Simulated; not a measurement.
# O2C2AsH3, PBE: a self-consistent calculation at fixed positions

Program: an electronic-structure code (development build), plane waves with its own PAW datasets. The system is an isolated atom, molecule or cluster in a periodic box.

## Input

Lengths are in Å, energies in eV and positions fractional. Keys for the starting density, mixing and convergence are left out.

```yaml
crystal:
  lattice:
    - [11.88134, 0.0, 0.0]
    - [0.0, 11.619531, 0.0]
    - [0.0, 0.0, 10.986882]
  atoms:
    - { symbol: O, position: [0.568717494, 0.464431046, 0.416495056], spin: 0.0 }
    - { symbol: C, position: [0.566673508, 0.580879141, 0.453594588], spin: -1.0 }
    - { symbol: C, position: [0.467637209, 0.409355951, 0.463259778], spin: 0.0 }
    - { symbol: As, position: [0.358147953, 0.391605462, 0.3686973], spin: 1.0 }
    - { symbol: O, position: [0.459194973, 0.37670024, 0.582435383], spin: 0.0 }
    - { symbol: H, position: [0.641852047, 0.62329976, 0.41485624], spin: 0.0 }
    - { symbol: H, position: [0.492416319, 0.620008398, 0.4215552], spin: 0.0 }
    - { symbol: H, position: [0.42286189, 0.434821518, 0.6313027], spin: 0.0 }
kpoints:
  mp_grid: { grid: [1, 1, 1], shift: [0.0, 0.0, 0.0] }
magnetization:
  spin_polarized: true
scf:
  occupations: { method: fermi_dirac, width: 0.0109 }
hamiltonian:
  pseudopotentials: { kind: paw }
  xc: pbe
basis:
  ecutwfc: 420
```

## Result

- Free energy: -6533.7723 eV per cell, -816.7215 eV per atom (its zero depends on the PAW datasets)
- Energy extrapolated to zero smearing: -6533.7723 eV per cell
- Valence electrons: 38
- k-points at the start of the run: 1
- Spin: collinear
- Total spin moment of the cell: about 0.0 μB

Electrons near each atom are the smooth valence density's integral over a sphere (radii in Å: O 0.95, C 1.06, As 1.40, H 0.66). The spheres may overlap, only waves up to 11 Å⁻¹ are summed, and the values aren't ionic charges. The spin moments are the program's own, from other spheres that don't overlap.

| Atom | Electrons | Spin moment, μB |
|---|---|---|
| O 1 | 5.87 | -0.08 |
| C 2 | 4.43 | -0.14 |
| C 3 | 4.80 | -0.03 |
| As 4 | 14.39 | 0.11 |
| O 5 | 6.00 | 0.02 |
| H 6 | 0.86 | 0.00 |
| H 7 | 0.92 | -0.01 |
| H 8 | 1.04 | 0.00 |

Long-wave Fourier components of the smooth valence density, as the integral over the cell of the density times exp(-iG·r), in electrons:

| h k l | d, Å | Re | Im |
|---|---|---|---|
| 1 0 0 | 11.881 | -29.8 | -9.19 |
| 0 1 0 | 11.620 | -30.0 | -13.9 |
| 0 0 1 | 10.987 | -29.7 | -12.9 |
| 1 1 0 | 8.307 | 14.6 | 16.6 |
| 1 -1 0 | 8.307 | 32.9 | -3.96 |
| 1 0 1 | 8.067 | 18.6 | 13.8 |
| 1 0 -1 | 8.067 | 29.1 | -2.76 |
| 0 1 1 | 7.983 | 19.3 | 20.5 |
| 0 1 -1 | 7.983 | 27.8 | -0.55 |
| 1 1 1 | 6.626 | -6.97 | -13.7 |
| 1 1 -1 | 6.626 | -18.2 | -8.78 |
| 1 -1 1 | 6.626 | -23.7 | -7.56 |
| 1 -1 -1 | 6.626 | -27.4 | 15.4 |
| 2 0 0 | 5.941 | 12.2 | 10.1 |

This state isn't known to be the ground state.
